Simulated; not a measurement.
# WRu3, a composed functional: a self-consistent calculation at fixed positions

Program: an electronic-structure code (development build), plane waves with its own PAW datasets. The cell is a known structure type with other elements put in, then strained and with its atoms displaced. It was generated, and needn't be a real material.

## Input

Lengths are in Å, energies in eV and positions fractional. Keys for the starting density, mixing and convergence are left out.

```yaml
crystal:
  lattice:
    - [3.783953, -0.021203, 0.098511]
    - [-0.021203, 3.737903, -0.030516]
    - [0.098511, -0.030516, 3.830436]
  atoms:
    - { symbol: W, position: [0.006149, 0.992123, 0.984018] }
    - { symbol: Ru, position: [0.002617, 0.495021, 0.516153] }
    - { symbol: Ru, position: [0.515973, 0.998393, 0.514532] }
    - { symbol: Ru, position: [0.508393, 0.47599, 0.000657] }
kpoints:
  mp_grid: { grid: [5, 5, 5], shift: [0.0, 0.5, 0.0] }
magnetization:
  spin_polarized: false
scf:
  occupations: { method: methfessel_paxton, width: 0.1873 }
  lower_state_search: "off"
hamiltonian:
  pseudopotentials: { kind: paw }
  xc: { exchange: rpbe, correlation: lda }
basis:
  ecutwfc: 420
```

## Result

- Free energy: -28286.8711 eV per cell, -7071.7178 eV per atom (its zero depends on the PAW datasets)
- Energy extrapolated to zero smearing: -28286.8713 eV per cell
- Valence electrons: 62
- k-points at the start of the run: 63
- Spin: not polarised

Electrons near each atom are the smooth valence density's integral over a sphere (radii in Å: W 1.40, Ru 1.40). The spheres may overlap, only waves up to 11 Å⁻¹ are summed, and the values aren't ionic charges.

| Atom | Electrons |
|---|---|
| W 1 | 12.82 |
| Ru 2 | 15.66 |
| Ru 3 | 15.67 |
| Ru 4 | 15.66 |

Long-wave Fourier components of the smooth valence density, as its integral over the cell times exp(-iG·r), in electrons:

| h k l | d, Å | Re | Im |
|---|---|---|---|
| 0 0 1 | 3.826 | -2.32 | 3.16 |
| 1 0 0 | 3.780 | -2.32 | 1.23 |
| 0 1 0 | 3.737 | -2.26 | -1.53 |
| 1 0 1 | 2.761 | -2.41 | 0.29 |
| 0 1 -1 | 2.695 | -2.24 | -1.44 |
| 1 -1 0 | 2.672 | -2.44 | -0.95 |
| 0 1 1 | 2.653 | -2.27 | -0.21 |
| 1 1 0 | 2.644 | -2.30 | 1.56 |
| 1 0 -1 | 2.622 | -2.29 | -1.27 |
| 1 -1 1 | 2.241 | 25.2 | -3.77 |
| 1 1 1 | 2.201 | 24.7 | -0.64 |
| 1 1 -1 | 2.150 | 23.8 | 1.02 |
| 1 -1 -1 | 2.143 | 23.6 | -1.89 |
| 0 0 2 | 1.913 | 19.3 | -1.39 |

This state isn't known to be the ground state.
